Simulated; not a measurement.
# Cd4Ge6I2, a composed functional: a self-consistent calculation at fixed positions

Program: an electronic-structure code (development build), plane waves with its own PAW datasets. The cell is a known structure type with other elements put in, at an estimated volume. It was generated, and needn't be a real material.

## Input

Lengths are in Å, energies in eV and positions fractional. Keys for the starting density, mixing and convergence are left out.

```yaml
crystal:
  lattice:
    - [4.09416, 4.656161, 0.0]
    - [4.09416, -4.656161, 0.0]
    - [1.426453, 0.0, -7.585572]
  atoms:
    - { symbol: Cd, position: [0.3895, 0.1007, 0.71] }
    - { symbol: Cd, position: [0.8993, 0.6105, 0.79] }
    - { symbol: Cd, position: [0.6105, 0.8993, 0.29] }
    - { symbol: Cd, position: [0.1007, 0.3895, 0.21] }
    - { symbol: Ge, position: [0.1715, 0.0771, 0.0307] }
    - { symbol: Ge, position: [0.9229, 0.8285, 0.4693] }
    - { symbol: Ge, position: [0.8285, 0.9229, 0.9693] }
    - { symbol: Ge, position: [0.0771, 0.1715, 0.5307] }
    - { symbol: Ge, position: [0.7905, 0.2095, 0.75] }
    - { symbol: Ge, position: [0.2095, 0.7905, 0.25] }
    - { symbol: I, position: [0.3736, 0.6264, 0.75] }
    - { symbol: I, position: [0.6264, 0.3736, 0.25] }
kpoints:
  mp_grid: { grid: [3, 3, 3], shift: [0.5, 0.5, 0.0] }
magnetization:
  spin_polarized: false
scf:
  occupations: { method: fermi_dirac }
  lower_state_search: "off"
hamiltonian:
  pseudopotentials: { kind: paw }
  xc: { exchange: b88, correlation: none }
basis:
  ecutwfc: 420
```

## Result

- Free energy: -73297.7598 eV per cell, -6108.1467 eV per atom (its zero depends on the PAW datasets)
- Energy extrapolated to zero smearing: -73297.6464 eV per cell
- Valence electrons: 198
- k-points at the start of the run: 10
- Spin: not polarised

Electrons near each atom are the smooth valence density's integral over a sphere (radii in Å: Cd 1.40, Ge 1.40, I 1.40). The spheres may overlap, only waves up to 11 Å⁻¹ are summed, and the values aren't ionic charges.

| Atom | Electrons |
|---|---|
| Cd 1 | 18.89 |
| Cd 2 | 18.89 |
| Cd 3 | 18.89 |
| Cd 4 | 18.89 |
| Ge 5 | 13.10 |
| Ge 6 | 13.10 |
| Ge 7 | 13.10 |
| Ge 8 | 13.10 |
| Ge 9 | 13.15 |
| Ge 10 | 13.15 |
| I 11 | 15.13 |
| I 12 | 15.13 |

Long-wave Fourier components of the smooth valence density, as its integral over the cell times exp(-iG·r), in electrons:

| h k l | d, Å | Re | Im |
|---|---|---|---|
| 0 1 0 | 6.089 | 21.1 | 0.00 |
| 1 0 0 | 6.089 | 21.1 | 0.00 |
| 0 1 1 | 5.110 | 0.17 | 0.00 |
| 1 0 1 | 5.110 | -0.17 | 0.00 |
| 1 -1 0 | 4.656 | 1.94 | 0.00 |
| 0 1 -1 | 4.454 | -7.43 | 0.00 |
| 1 0 -1 | 4.454 | 7.43 | 0.00 |
| 1 1 0 | 4.024 | -15.1 | 0.00 |
| 1 -1 1 | 3.968 | 18.5 | 0.00 |
| 1 -1 -1 | 3.968 | -18.5 | 0.00 |
| 0 0 2 | 3.793 | -59.2 | 0.00 |
| 0 1 2 | 3.443 | 7.88 | 0.00 |
| 1 0 2 | 3.443 | 7.88 | 0.00 |
| 1 1 2 | 3.056 | -8.54 | 0.00 |

This state isn't known to be the ground state.
